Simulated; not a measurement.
# NaO2CuH, a composed functional: a self-consistent calculation at fixed positions

Program: an electronic-structure code (development build), plane waves with its own PAW datasets. The cell is a crystal's, with a point defect. It was generated, and needn't be a real material.

## Input

Lengths are in Å, energies in eV and positions fractional. Keys for the starting density, mixing and convergence are left out.

```yaml
crystal:
  lattice:
    - [0.007233, 2.832107, 0.002168]
    - [3.270034, -1.407693, 0.000614]
    - [-0.054628, 1.411773, -5.408605]
  atoms:
    - { symbol: Na, position: [0.47174, 0.464789, 0.490451], spin: 0.0 }
    - { symbol: O, position: [0.303283, 0.844264, 0.208459], spin: 0.0 }
    - { symbol: O, position: [0.715185, 0.125086, 0.756833], spin: 0.0 }
    - { symbol: Cu, position: [0.972366, 0.991791, 0.015352], spin: 1.0 }
    - { symbol: H, position: [0.122357, 0.496277, 0.140559], spin: 0.0 }
kpoints:
  mp_grid: { grid: [7, 6, 4], shift: [0, 0, 0] }
magnetization:
  spin_polarized: true
scf:
  occupations: { method: fermi_dirac }
hamiltonian:
  pseudopotentials: { kind: paw }
  xc:
    exchange: pbe
    correlation: pbe
    exx: { coeff: 0.386, omega: 0.239 }
basis:
  ecutwfc: 420
```

## Result

- Free energy: -9258.5798 eV per cell, -1851.7160 eV per atom (its zero depends on the PAW datasets)
- Energy extrapolated to zero smearing: -9258.5798 eV per cell
- Valence electrons: 41
- k-points at the start of the run: 86
- Spin: collinear
- Total spin moment of the cell: about 1.0 μB

Electrons near each atom are the smooth valence density's integral over a sphere (radii in Å: Na 1.40, O 0.95, Cu 1.40, H 0.66). The spheres may overlap, only waves up to 11 Å⁻¹ are summed, and the values aren't ionic charges. The spin moments are the program's own, from other spheres that don't overlap.

| Atom | Electrons | Spin moment, μB |
|---|---|---|
| Na 1 | 8.44 | 0.00 |
| O 2 | 5.83 | 0.06 |
| O 3 | 5.63 | 0.28 |
| Cu 4 | 19.42 | 0.68 |
| H 5 | 0.70 | 0.00 |

Long-wave Fourier components of the smooth valence density, as the integral over the cell of the density times exp(-iG·r), in electrons:

| h k l | d, Å | Re | Im |
|---|---|---|---|
| 0 0 1 | 5.410 | 11.3 | -2.29 |
| 0 1 0 | 3.273 | 13.7 | -0.21 |
| 0 1 -1 | 2.815 | 14.1 | 2.76 |
| 0 1 1 | 2.787 | 27.1 | 2.94 |
| 0 0 2 | 2.705 | 11.9 | -4.09 |
| 1 0 0 | 2.535 | 5.19 | 1.04 |
| 1 0 1 | 2.528 | 11.4 | 1.61 |
| 1 -1 1 | 2.525 | 2.93 | 0.85 |
| 1 -1 0 | 2.521 | 11.9 | 2.82 |
| 1 0 -1 | 2.117 | 23.2 | 2.93 |
| 1 -1 2 | 2.109 | 22.6 | 0.06 |
| 1 0 2 | 2.105 | 6.08 | -2.10 |
| 1 -1 -1 | 2.103 | 7.27 | 2.72 |
| 0 1 -2 | 2.097 | 0.79 | 2.58 |

This state isn't known to be the ground state.
